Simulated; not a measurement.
# AlO2Cu, r2SCAN +U: a self-consistent calculation at fixed positions

Program: an electronic-structure code (development build), plane waves with its own PAW datasets. The cell matches entry 1537362 of the Crystallography Open Database, at 1.027 times its volume per atom.

## Input

Lengths are in Å, energies in eV and positions fractional. Keys for the starting density, mixing and convergence are left out.

```yaml
crystal:
  lattice:
    - [5.9480523, 0.0, 0.0]
    - [5.24693673, 2.80160729, 0.0]
    - [5.24693673, 1.31307088, 2.47483768]
  atoms:
    - { symbol: Al, position: [0.5, 0.5, 0.5] }
    - { symbol: O, position: [0.12, 0.12, 0.12] }
    - { symbol: O, position: [0.88, 0.88, 0.88] }
    - { symbol: Cu, position: [0.0, 0.0, 0.0] }
kpoints:
  mp_grid: { grid: [7, 7, 7], shift: [0.0, 0.0, 0.0] }
magnetization:
  spin_polarized: false
scf:
  occupations: { method: fermi_dirac, width: 0.077 }
  lower_state_search: "off"
hamiltonian:
  pseudopotentials: { kind: paw }
  xc: r2scan
  hubbard:
    projectors: all-electron-ortho-atomic
    sites: [{ species: Cu, l: d, u_eff: 3.92 }]
basis:
  ecutwfc: 500
```

## Result

- Free energy: -8311.4272 eV per cell, -2077.8568 eV per atom (its zero depends on the PAW datasets)
- Energy extrapolated to zero smearing: -8311.4272 eV per cell
- Valence electrons: 34
- k-points at the start of the run: 44
- Spin: not polarised

Electrons near each atom are the smooth valence density's integral over a sphere (radii in Å: Al 1.40, O 0.95, Cu 1.40). The spheres may overlap, only waves up to 11 Å⁻¹ are summed, and the values aren't ionic charges.

| Atom | Electrons |
|---|---|
| Al 1 | 4.55 |
| O 2 | 5.93 |
| O 3 | 5.93 |
| Cu 4 | 18.40 |

Eigenvalues of the Hubbard occupation matrices (for one spin):

- Cu 4 3d: 0.91 0.99 0.99 1.00 1.00

Long-wave Fourier components of the smooth valence density, as its integral over the cell times exp(-iG·r), in electrons:

| h k l | d, Å | Re | Im |
|---|---|---|---|
| 1 1 1 | 5.710 | 8.44 | 0.00 |
| 2 2 2 | 2.855 | 13.0 | 0.00 |
| 1 0 0 | 2.475 | 18.8 | 0.00 |
| 0 1 0 | 2.475 | 18.8 | 0.00 |
| 0 0 1 | 2.475 | 18.8 | 0.00 |
| 0 1 1 | 2.401 | 13.6 | 0.00 |
| 1 0 1 | 2.401 | 13.6 | 0.00 |
| 1 1 0 | 2.401 | 13.6 | 0.00 |
| 1 2 1 | 2.160 | 5.37 | 0.00 |
| 2 1 1 | 2.160 | 5.37 | 0.00 |
| 1 1 2 | 2.160 | 5.37 | 0.00 |
| 2 2 1 | 2.020 | 6.58 | 0.00 |
| 1 2 2 | 2.020 | 6.58 | 0.00 |
| 2 1 2 | 2.020 | 6.58 | 0.00 |

This state isn't known to be the ground state.
